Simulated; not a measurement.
# Ag2CdSnSe4, PBE: a self-consistent calculation at fixed positions

Program: an electronic-structure code (development build), plane waves with its own PAW datasets. The cell is a known structure type with other elements put in, at an estimated volume. It was generated, and needn't be a real material.

## Input

Lengths are in Å, energies in eV and positions fractional. Keys for the starting density, mixing and convergence are left out.

```yaml
crystal:
  lattice:
    - [-3.925376, 3.925376, 3.362591]
    - [3.925376, -3.925376, 3.362591]
    - [3.925376, 3.925376, -3.362591]
  atoms:
    - { symbol: Ag, position: [0.5, 0.0, 0.5] }
    - { symbol: Ag, position: [0.0, 0.5, 0.5] }
    - { symbol: Cd, position: [0.5, 0.5, 0.0] }
    - { symbol: Sn, position: [0.0, 0.0, 0.0] }
    - { symbol: Se, position: [0.42166, 0.42166, 0.36418] }
    - { symbol: Se, position: [0.57834, 0.94252, 0.0] }
    - { symbol: Se, position: [0.05748, 0.05748, 0.63582] }
    - { symbol: Se, position: [0.94252, 0.57834, 0.0] }
kpoints:
  mp_grid: { grid: [4, 4, 3], shift: [0.5, 0.5, 0.0] }
magnetization:
  spin_polarized: false
scf:
  occupations: { method: gaussian, width: 0.013 }
  lower_state_search: "off"
hamiltonian:
  pseudopotentials: { kind: paw }
  xc: pbe
basis:
  ecutwfc: 420
```

## Result

- Free energy: -51337.0618 eV per cell, -6417.1327 eV per atom (its zero depends on the PAW datasets)
- Energy extrapolated to zero smearing: -51337.0618 eV per cell
- Valence electrons: 136
- k-points at the start of the run: 16
- Spin: not polarised

Electrons near each atom are the smooth valence density's integral over a sphere (radii in Å: Ag 1.40, Cd 1.40, Sn 1.40, Se 1.40). The spheres may overlap, only waves up to 11 Å⁻¹ are summed, and the values aren't ionic charges.

| Atom | Electrons |
|---|---|
| Ag 1 | 17.70 |
| Ag 2 | 17.70 |
| Cd 3 | 18.74 |
| Sn 4 | 12.27 |
| Se 5 | 14.94 |
| Se 6 | 14.94 |
| Se 7 | 14.94 |
| Se 8 | 14.94 |

Long-wave Fourier components of the smooth valence density, as its integral over the cell times exp(-iG·r), in electrons:

| h k l | d, Å | Re | Im |
|---|---|---|---|
| 0 0 1 | 5.551 | 5.36 | 0.00 |
| 1 -1 0 | 5.551 | 5.36 | 0.00 |
| 1 0 0 | 5.107 | -4.49 | 0.00 |
| 0 1 0 | 5.107 | -4.49 | 0.00 |
| 0 1 -1 | 5.107 | -4.49 | 0.00 |
| 1 0 -1 | 5.107 | -4.49 | 0.00 |
| 1 -1 1 | 3.925 | 21.8 | 0.00 |
| 1 -1 -1 | 3.925 | 21.8 | 0.00 |
| 1 1 -1 | 3.363 | 4.10 | 0.00 |
| 0 1 -2 | 3.112 | -6.22 | 30.6 |
| 1 0 1 | 3.112 | -6.22 | 30.6 |
| 1 0 -2 | 3.112 | -6.22 | 30.6 |
| 1 -2 1 | 3.112 | -6.22 | 30.6 |
| 2 -1 0 | 3.112 | -6.22 | -30.6 |

This state isn't known to be the ground state.
